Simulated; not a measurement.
# Cu2Si2Dy2, r2SCAN: a self-consistent calculation at fixed positions

Program: an electronic-structure code (development build), plane waves with its own PAW datasets. The cell matches entry 1542217 of the Crystallography Open Database, at 0.989 times its volume per atom.

## Input

Lengths are in Å, energies in eV and positions fractional. Keys for the starting density, mixing and convergence are left out.

```yaml
crystal:
  lattice:
    - [2.065507, 3.577561, 0.0]
    - [-2.065507, 3.577561, 0.0]
    - [0.0, 0.0, 7.389194]
  atoms:
    - { symbol: Cu, position: [0.3333, 0.3334, 0.25] }
    - { symbol: Cu, position: [0.6666, 0.6667, 0.75] }
    - { symbol: Si, position: [0.3333, 0.3334, 0.75] }
    - { symbol: Si, position: [0.6666, 0.6667, 0.25] }
    - { symbol: Dy, position: [0.0, 0.0, 0.0] }
    - { symbol: Dy, position: [0.0, 0.0, 0.5] }
kpoints:
  mp_grid: { grid: [5, 5, 3], shift: [0.0, 0.0, 0.5] }
magnetization:
  spin_polarized: false
scf:
  occupations: { method: gaussian, width: 0.0568 }
  lower_state_search: standard
hamiltonian:
  pseudopotentials: { kind: paw }
  xc: r2scan
basis:
  ecutwfc: 500
```

## Result

- Free energy: -35771.0770 eV per cell, -5961.8462 eV per atom (its zero depends on the PAW datasets)
- Energy extrapolated to zero smearing: -35771.0429 eV per cell
- Valence electrons: 86
- k-points at the start of the run: 18
- Spin: not polarised

Electrons near each atom are the smooth valence density's integral over a sphere (radii in Å: Cu 1.40, Si 1.40, Dy 1.40). The spheres may overlap, only waves up to 11 Å⁻¹ are summed, and the values aren't ionic charges.

| Atom | Electrons |
|---|---|
| Cu 1 | 18.84 |
| Cu 2 | 18.84 |
| Si 3 | 3.52 |
| Si 4 | 3.52 |
| Dy 5 | 17.85 |
| Dy 6 | 17.85 |

Long-wave Fourier components of the smooth valence density, as its integral over the cell times exp(-iG·r), in electrons:

| h k l | d, Å | Re | Im |
|---|---|---|---|
| 0 0 2 | 3.695 | -6.51 | 0.00 |
| 0 1 0 | 3.578 | 10.8 | 0.01 |
| 1 0 0 | 3.578 | 10.8 | -0.01 |
| 1 1 0 | 3.578 | 10.8 | 0.00 |
| 0 1 1 | 3.220 | -23.7 | 0.01 |
| 0 1 -1 | 3.220 | 23.7 | -0.01 |
| 1 0 1 | 3.220 | -23.7 | -0.01 |
| 1 0 -1 | 3.220 | 23.7 | 0.01 |
| 1 1 1 | 3.220 | 23.7 | 0.00 |
| 1 1 -1 | 3.220 | -23.7 | 0.00 |
| 0 1 2 | 2.570 | 36.4 | 0.00 |
| 0 1 -2 | 2.570 | 36.4 | 0.00 |
| 1 0 2 | 2.570 | 36.4 | 0.00 |
| 1 0 -2 | 2.570 | 36.4 | 0.00 |

This state isn't known to be the ground state.
